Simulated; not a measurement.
# Na4Cl4, PBE0: a self-consistent calculation at fixed positions

Program: an electronic-structure code (development build), plane waves with its own PAW datasets. The cell is strained, with displaced atoms. It was generated, and needn't be a real material.

## Input

Lengths are in Å, energies in eV and positions fractional. Keys for the starting density, mixing and convergence are left out.

```yaml
crystal:
  lattice:
    - [-2.894644, 0.003726, 2.869057]
    - [2.855408, -5.760424, 2.822369]
    - [2.861376, 5.773844, 2.84324]
  atoms:
    - { symbol: Na, position: [0.023671, 0.027796, 0.009275] }
    - { symbol: Na, position: [0.987563, 0.494109, 0.489416] }
    - { symbol: Na, position: [0.521583, 0.003993, 0.492691] }
    - { symbol: Na, position: [0.466777, 0.488665, 0.994752] }
    - { symbol: Cl, position: [0.977407, 0.253445, 0.756792] }
    - { symbol: Cl, position: [0.972687, 0.739838, 0.221201] }
    - { symbol: Cl, position: [0.532519, 0.248653, 0.239757] }
    - { symbol: Cl, position: [0.530278, 0.741655, 0.771322] }
kpoints:
  mp_grid: { grid: [3, 2, 2], shift: [0, 0, 0] }
magnetization:
  spin_polarized: false
scf:
  occupations: { method: fermi_dirac }
hamiltonian:
  pseudopotentials: { kind: paw }
  xc: pbe0
basis:
  ecutwfc: 420
```

## Result

The hybrid ran on the mesh above. Its free energy and density were then corrected to a 5×3×3 mesh, by adding the change that a PBE run showed between the two meshes.

- Free energy: -10283.1657 eV per cell, -1285.3957 eV per atom (its zero depends on the PAW datasets)
- Valence electrons: 64
- k-points at the start of the run: 8
- Spin: not polarised

Electrons near each atom are the smooth valence density's integral over a sphere (radii in Å: Na 1.40, Cl 1.28). The spheres may overlap, only waves up to 11 Å⁻¹ are summed, and the values aren't ionic charges.

| Atom | Electrons |
|---|---|
| Na 1 | 8.24 |
| Na 2 | 8.19 |
| Na 3 | 8.18 |
| Na 4 | 8.26 |
| Cl 5 | 6.26 |
| Cl 6 | 6.25 |
| Cl 7 | 6.27 |
| Cl 8 | 6.24 |

Long-wave Fourier components of the smooth valence density, as its integral over the cell times exp(-iG·r), in electrons:

| h k l | d, Å | Re | Im |
|---|---|---|---|
| 0 0 1 | 6.611 | 2.68 | -1.03 |
| 0 1 0 | 6.590 | -0.92 | -2.45 |
| 0 1 -1 | 5.767 | -0.10 | 0.46 |
| 1 0 0 | 4.075 | 0.19 | 2.49 |
| 0 1 1 | 4.024 | -0.32 | -0.94 |
| 1 -1 0 | 3.479 | -0.11 | 1.57 |
| 1 0 -1 | 3.479 | -0.12 | -3.01 |
| 0 1 -2 | 3.474 | 0.30 | -0.23 |
| 0 2 -1 | 3.465 | -1.73 | -0.74 |
| 1 0 1 | 3.459 | 0.38 | -4.35 |
| 1 1 0 | 3.453 | -0.71 | -0.10 |
| 1 -1 1 | 3.331 | 11.7 | 1.72 |
| 1 1 -1 | 3.325 | 10.9 | -1.03 |
| 0 0 2 | 3.305 | 11.7 | 0.67 |

This state isn't known to be the ground state.
